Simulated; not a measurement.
# GaTiFe2PCuHf, r2SCAN: a self-consistent calculation at fixed positions

Program: an electronic-structure code (development build), plane waves with its own PAW datasets. The cell is a stack of two films. It was generated, and needn't be a real material.

## Input

Lengths are in Å, energies in eV and positions fractional. Keys for the starting density, mixing and convergence are left out.

```yaml
crystal:
  lattice:
    - [4.016074, 0.008804, -0.007703]
    - [2.000413, -3.435742, 0.006642]
    - [-0.019586, -0.030808, 9.924398]
  atoms:
    - { symbol: Ga, position: [0.484321, 0.236706, 0.129949] }
    - { symbol: Ti, position: [0.153857, 0.882367, 0.321434] }
    - { symbol: Fe, position: [0.7748, 0.602269, 0.242196] }
    - { symbol: Fe, position: [0.15185, 0.876646, 0.050214] }
    - { symbol: P, position: [0.262779, 0.496207, 0.842632] }
    - { symbol: Cu, position: [0.277817, 0.512351, 0.509931] }
    - { symbol: Hf, position: [0.954256, 0.185557, 0.702801] }
kpoints:
  mp_grid: { grid: [5, 5, 2], shift: [0.0, 0.0, 0.0] }
magnetization:
  spin_polarized: false
scf:
  occupations: { method: fermi_dirac, width: 0.1418 }
  lower_state_search: "off"
hamiltonian:
  pseudopotentials: { kind: paw }
  xc: r2scan
basis:
  ecutwfc: 500
```

## Result

- Free energy: -38385.9134 eV per cell, -5483.7019 eV per atom (its zero depends on the PAW datasets)
- Energy extrapolated to zero smearing: -38385.6449 eV per cell
- Valence electrons: 107
- k-points at the start of the run: 26
- Spin: not polarised

Electrons near each atom are the smooth valence density's integral over a sphere (radii in Å: Ga 1.40, Ti 1.40, Fe 1.40, P 1.39, Cu 1.40, Hf 1.40). The spheres may overlap, only waves up to 11 Å⁻¹ are summed, and the values aren't ionic charges.

| Atom | Electrons |
|---|---|
| Ga 1 | 12.34 |
| Ti 2 | 11.04 |
| Fe 3 | 15.84 |
| Fe 4 | 15.57 |
| P 5 | 4.54 |
| Cu 6 | 18.37 |
| Hf 7 | 23.70 |

Long-wave Fourier components of the smooth valence density, as its integral over the cell times exp(-iG·r), in electrons:

| h k l | d, Å | Re | Im |
|---|---|---|---|
| 0 0 1 | 9.924 | -4.10 | -10.9 |
| 0 0 2 | 4.962 | -12.0 | -24.3 |
| 1 0 0 | 3.475 | 19.1 | -17.6 |
| 1 1 0 | 3.462 | 25.3 | -0.18 |
| 0 1 0 | 3.440 | -4.77 | -4.20 |
| 0 0 3 | 3.308 | 2.50 | -10.6 |
| 1 0 -1 | 3.286 | -4.47 | -9.81 |
| 1 0 1 | 3.273 | -4.09 | 21.0 |
| 1 1 -1 | 3.269 | -7.64 | -15.4 |
| 1 1 1 | 3.268 | 6.16 | 6.20 |
| 0 1 1 | 3.256 | 41.0 | 8.56 |
| 0 1 -1 | 3.244 | -6.06 | -2.11 |
| 1 0 -2 | 2.855 | -15.7 | -30.8 |
| 1 1 -2 | 2.840 | 6.08 | 35.4 |

This state isn't known to be the ground state.
